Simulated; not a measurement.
# Yb2As2, PBE +U: a self-consistent calculation at fixed positions

Program: an electronic-structure code (development build), plane waves with its own PAW datasets. The cell is a known structure type with other elements put in, at an estimated volume. It was generated, and needn't be a real material.

## Input

Lengths are in Å, energies in eV and positions fractional. Keys for the starting density, mixing and convergence are left out.

```yaml
crystal:
  lattice:
    - [5.82339961, 2.9116998, 2.9116998]
    - [2.9116998, 5.82339961, 2.9116998]
    - [2.9116998, 2.9116998, 5.82339961]
  atoms:
    - { symbol: Yb, position: [0.0, 0.0, 0.0], spin: 1.0 }
    - { symbol: Yb, position: [0.5, 0.5, 0.5], spin: -1.0 }
    - { symbol: As, position: [0.25, 0.25, 0.25] }
    - { symbol: As, position: [0.75, 0.75, 0.75] }
kpoints:
  mp_grid: { grid: [5, 5, 5], shift: [0.0, 0.0, 0.0] }
magnetization:
  spin_polarized: true
scf:
  occupations: { method: fermi_dirac }
hamiltonian:
  pseudopotentials: { kind: paw }
  xc: pbe
  hubbard:
    projectors: all-electron-ortho-atomic
    sites: [{ species: Yb, l: f, u_eff: 3.42 }]
basis:
  ecutwfc: 420
```

## Result

- Free energy: -37305.7294 eV per cell, -9326.4324 eV per atom (its zero depends on the PAW datasets)
- Energy extrapolated to zero smearing: -37305.6492 eV per cell
- Valence electrons: 78
- k-points at the start of the run: 19
- Spin: collinear
- Total spin moment of the cell: about 0.4 μB

Electrons near each atom are the smooth valence density's integral over a sphere (radii in Å: Yb 1.40, As 1.40). The spheres may overlap, only waves up to 11 Å⁻¹ are summed, and the values aren't ionic charges. The spin moments are the program's own, from other spheres that don't overlap.

| Atom | Electrons | Spin moment, μB |
|---|---|---|
| Yb 1 | 22.01 | 0.37 |
| Yb 2 | 22.06 | -0.02 |
| As 3 | 14.12 | 0.00 |
| As 4 | 14.12 | 0.00 |

Long-wave Fourier components of the smooth valence density, as its integral over the cell times exp(-iG·r), in electrons:

| h k l | d, Å | Re | Im |
|---|---|---|---|
| 1 1 1 | 6.724 | -0.02 | 0.00 |
| 0 0 1 | 3.512 | -0.05 | 0.00 |
| 0 1 0 | 3.512 | -0.05 | 0.00 |
| 1 0 0 | 3.512 | -0.05 | 0.00 |
| 0 1 1 | 3.362 | 13.3 | 0.00 |
| 1 0 1 | 3.362 | 13.3 | 0.00 |
| 1 1 0 | 3.362 | 13.3 | 0.00 |
| 2 2 2 | 3.362 | 13.3 | 0.00 |
| 1 1 2 | 2.912 | 52.0 | 0.00 |
| 1 2 1 | 2.912 | 52.0 | 0.00 |
| 2 1 1 | 2.912 | 52.0 | 0.00 |
| 1 2 2 | 2.672 | -0.04 | 0.00 |
| 2 1 2 | 2.672 | -0.04 | 0.00 |
| 2 2 1 | 2.672 | -0.04 | 0.00 |

This state isn't known to be the ground state.
